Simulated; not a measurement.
# Lu2Bi4O8Br2, PBEsol: a self-consistent calculation at fixed positions

Program: an electronic-structure code (development build), plane waves with its own PAW datasets. The cell is a slab in vacuum. It was generated, and needn't be a real material.

## Input

Lengths are in Å, energies in eV and positions fractional. Keys for the starting density, mixing and convergence are left out.

```yaml
crystal:
  lattice:
    - [3.818475, 0.0, 0.0]
    - [0.011957, 3.730168, 0.0]
    - [0.0, 0.0, 33.70310091]
  atoms:
    - { symbol: Lu, position: [0.09125, 0.989339, 0.44537119] }
    - { symbol: Lu, position: [0.179681, 0.020625, 0.71578244] }
    - { symbol: Bi, position: [0.648869, 0.485134, 0.37148232] }
    - { symbol: Bi, position: [0.613903, 0.585664, 0.63942796] }
    - { symbol: Bi, position: [0.447571, 0.613279, 0.24318811] }
    - { symbol: Bi, position: [0.582016, 0.52695, 0.5136536] }
    - { symbol: O, position: [0.53516, 0.025209, 0.4065782] }
    - { symbol: O, position: [0.607978, 0.00417, 0.66826578] }
    - { symbol: O, position: [0.097961, 0.495974, 0.4054744] }
    - { symbol: O, position: [0.216557, 0.548618, 0.67341917] }
    - { symbol: O, position: [0.552014, 0.081699, 0.48236766] }
    - { symbol: O, position: [0.705525, 0.012278, 0.75681189] }
    - { symbol: O, position: [0.077589, 0.501842, 0.48901581] }
    - { symbol: O, position: [0.142838, 0.468043, 0.74924886] }
    - { symbol: Br, position: [0.987431, 0.012507, 0.31370523] }
    - { symbol: Br, position: [0.006721, 0.985596, 0.56982659] }
kpoints:
  mp_grid: { grid: [5, 5, 1], shift: [0.5, 0.0, 0.0] }
magnetization:
  spin_polarized: false
scf:
  occupations: { method: fermi_dirac }
hamiltonian:
  pseudopotentials: { kind: paw }
  xc: pbesol
basis:
  ecutwfc: 420
```

## Result

- Free energy: -88149.9097 eV per cell, -5509.3694 eV per atom (its zero depends on the PAW datasets)
- Energy extrapolated to zero smearing: -88149.7769 eV per cell
- Valence electrons: 172
- k-points at the start of the run: 13
- Spin: not polarised

Electrons near each atom are the smooth valence density's integral over a sphere (radii in Å: Lu 1.40, Bi 1.40, O 0.95, Br 1.40). The spheres may overlap, only waves up to 11 Å⁻¹ are summed, and the values aren't ionic charges.

| Atom | Electrons |
|---|---|
| Lu 1 | 23.13 |
| Lu 2 | 23.12 |
| Bi 3 | 12.89 |
| Bi 4 | 13.41 |
| Bi 5 | 12.57 |
| Bi 6 | 13.14 |
| O 7 | 5.71 |
| O 8 | 5.83 |
| O 9 | 5.73 |
| O 10 | 5.77 |
| O 11 | 5.80 |
| O 12 | 5.28 |
| O 13 | 5.79 |
| O 14 | 5.41 |
| Br 15 | 6.05 |
| Br 16 | 6.09 |

Long-wave Fourier components of the smooth valence density, as its integral over the cell times exp(-iG·r), in electrons:

| h k l | d, Å | Re | Im |
|---|---|---|---|
| 0 0 1 | 33.703 | -99.2 | 14.4 |
| 0 0 2 | 16.852 | -9.29 | 5.20 |
| 0 0 3 | 11.234 | 16.0 | -43.2 |
| 0 0 4 | 8.426 | 27.9 | 51.5 |
| 0 0 5 | 6.741 | -20.0 | -18.7 |
| 0 0 6 | 5.617 | -11.2 | -10.4 |
| 0 0 7 | 4.815 | 2.70 | 4.74 |
| 0 0 8 | 4.213 | 16.4 | 8.47 |
| 1 0 0 | 3.818 | -0.07 | -15.5 |
| 1 0 1 | 3.794 | 7.49 | 9.95 |
| 1 0 -1 | 3.794 | -14.2 | -4.81 |
| 0 0 9 | 3.745 | -3.57 | 0.34 |
| 0 1 0 | 3.730 | 11.4 | 7.30 |
| 1 0 2 | 3.724 | 4.20 | 23.8 |

This state isn't known to be the ground state.
